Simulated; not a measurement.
# YS2Pb3, PBE: a self-consistent calculation at fixed positions

Program: an electronic-structure code (development build), plane waves with its own PAW datasets. The cell is a known structure type with other elements put in, then strained and with its atoms displaced. It was generated, and needn't be a real material.

## Input

Lengths are in Å, energies in eV and positions fractional. Keys for the starting density, mixing and convergence are left out.

```yaml
crystal:
  lattice:
    - [7.206576, 0.293102, 0.093086]
    - [-3.349453, 5.809727, -0.184061]
    - [0.051426, -0.087725, 3.904805]
  atoms:
    - { symbol: "Y", position: [0.007535, 0.978791, 0.968111] }
    - { symbol: S, position: [0.330939, 0.667843, 0.027831] }
    - { symbol: S, position: [0.661086, 0.320543, 0.932947] }
    - { symbol: Pb, position: [0.477485, 0.979225, 0.46276] }
    - { symbol: Pb, position: [0.474617, 0.505028, 0.565903] }
    - { symbol: Pb, position: [0.990294, 0.504943, 0.445106] }
kpoints:
  mp_grid: { grid: [3, 3, 5], shift: [0.0, 0.5, 0.0] }
magnetization:
  spin_polarized: false
scf:
  occupations: { method: gaussian, width: 0.0284 }
  lower_state_search: "off"
hamiltonian:
  pseudopotentials: { kind: paw }
  xc: pbe
basis:
  ecutwfc: 420
```

## Result

- Free energy: -41371.2891 eV per cell, -6895.2149 eV per atom (its zero depends on the PAW datasets)
- Energy extrapolated to zero smearing: -41371.2883 eV per cell
- Valence electrons: 65
- k-points at the start of the run: 23
- Spin: not polarised

Electrons near each atom are the smooth valence density's integral over a sphere (radii in Å: Y 1.40, S 1.32, Pb 1.40). The spheres may overlap, only waves up to 11 Å⁻¹ are summed, and the values aren't ionic charges.

| Atom | Electrons |
|---|---|
| Y 1 | 8.62 |
| S 2 | 5.51 |
| S 3 | 5.31 |
| Pb 4 | 12.09 |
| Pb 5 | 12.07 |
| Pb 6 | 11.99 |

Long-wave Fourier components of the smooth valence density, as its integral over the cell times exp(-iG·r), in electrons:

| h k l | d, Å | Re | Im |
|---|---|---|---|
| 1 0 0 | 6.390 | -7.88 | -3.36 |
| 0 1 0 | 5.936 | -7.69 | 3.19 |
| 1 -1 0 | 5.930 | -8.48 | -0.52 |
| 0 0 1 | 3.901 | -13.2 | 0.58 |
| 1 1 0 | 3.597 | 4.35 | -0.56 |
| 2 -1 0 | 3.593 | 4.51 | -4.37 |
| 1 -2 0 | 3.349 | 3.53 | -1.96 |
| 0 1 -1 | 3.333 | 8.36 | 0.88 |
| 1 -1 1 | 3.332 | 11.4 | 7.18 |
| 1 0 1 | 3.330 | 9.05 | -2.12 |
| 1 0 -1 | 3.329 | 11.2 | 4.76 |
| 2 0 0 | 3.195 | 25.8 | 4.94 |
| 0 1 1 | 3.191 | 11.3 | -2.15 |
| 1 -1 -1 | 3.190 | 9.42 | -9.63 |

This state isn't known to be the ground state.
